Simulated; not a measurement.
# Ba2O6NaOs, r2SCAN with spin-orbit coupling: a self-consistent calculation at fixed positions

Program: an electronic-structure code (development build), plane waves with its own PAW datasets. The cell is strained, with displaced atoms. It was generated, and needn't be a real material.

## Input

Lengths are in Å, energies in eV and positions fractional. Keys for the starting density, mixing and convergence are left out.

```yaml
crystal:
  lattice:
    - [-0.103607, 4.004275, 4.076089]
    - [3.918252, 0.009644, 3.962838]
    - [3.93295, 3.905722, -0.005054]
  atoms:
    - { symbol: Ba, position: [0.268728, 0.245047, 0.233095] }
    - { symbol: Ba, position: [0.757676, 0.74558, 0.745345] }
    - { symbol: O, position: [0.778897, 0.227585, 0.202338] }
    - { symbol: O, position: [0.248781, 0.757886, 0.219771] }
    - { symbol: O, position: [0.229302, 0.783219, 0.761995] }
    - { symbol: O, position: [0.759265, 0.237872, 0.779136] }
    - { symbol: O, position: [0.185235, 0.252569, 0.785392] }
    - { symbol: O, position: [0.784573, 0.766267, 0.2399] }
    - { symbol: Na, position: [0.513882, 0.49772, 0.502541] }
    - { symbol: Os, position: [0.006545, 0.025299, 0.965046] }
kpoints:
  mp_grid: { grid: [4, 4, 4], shift: [0.5, 0.5, 0.5] }
magnetization:
  noncollinear: true
  spin_orbit: true
scf:
  occupations: { method: fermi_dirac, width: 0.0639 }
hamiltonian:
  pseudopotentials: { kind: paw_fr }
  xc: r2scan
basis:
  ecutwfc: 500
```

## Result

- Free energy: -28178.5962 eV per cell, -2817.8596 eV per atom (its zero depends on the PAW datasets)
- Energy extrapolated to zero smearing: -28178.5618 eV per cell
- Valence electrons: 81
- k-points at the start of the run: 32
- Spin: spinor wavefunctions, with every site's spin moment under 0.01 μB

Electrons near each atom are the smooth valence density's integral over a sphere (radii in Å: Ba 1.40, O 0.95, Na 1.40, Os 1.40). The spheres may overlap, only waves up to 11 Å⁻¹ are summed, and the values aren't ionic charges.

| Atom | Electrons |
|---|---|
| Ba 1 | 7.43 |
| Ba 2 | 7.43 |
| O 3 | 5.90 |
| O 4 | 5.75 |
| O 5 | 5.87 |
| O 6 | 5.94 |
| O 7 | 6.04 |
| O 8 | 5.77 |
| Na 9 | 8.91 |
| Os 10 | 17.68 |

Long-wave Fourier components of the smooth valence density, as the integral over the cell of the density times exp(-iG·r), in electrons:

| h k l | d, Å | Re | Im |
|---|---|---|---|
| 1 0 0 | 4.720 | 9.26 | 0.54 |
| 0 0 1 | 4.567 | 9.86 | 2.58 |
| 1 1 1 | 4.560 | 10.3 | 0.94 |
| 0 1 0 | 4.546 | 7.01 | -1.82 |
| 1 1 0 | 4.020 | 18.8 | -3.27 |
| 0 1 1 | 3.975 | 18.9 | -2.36 |
| 1 0 1 | 3.948 | 18.1 | 2.60 |
| 1 0 -1 | 2.869 | 13.5 | -4.06 |
| 2 1 1 | 2.855 | 13.5 | -1.61 |
| 1 -1 0 | 2.833 | 12.1 | 1.19 |
| 1 2 1 | 2.786 | 12.7 | -0.61 |
| 0 1 -1 | 2.780 | 11.6 | -4.56 |
| 1 1 2 | 2.771 | 12.7 | -0.61 |
| 2 1 0 | 2.461 | -2.62 | -1.52 |

A later search on this cell and these settings reached a state 2.4 meV per atom lower, so the state above isn't the ground state.
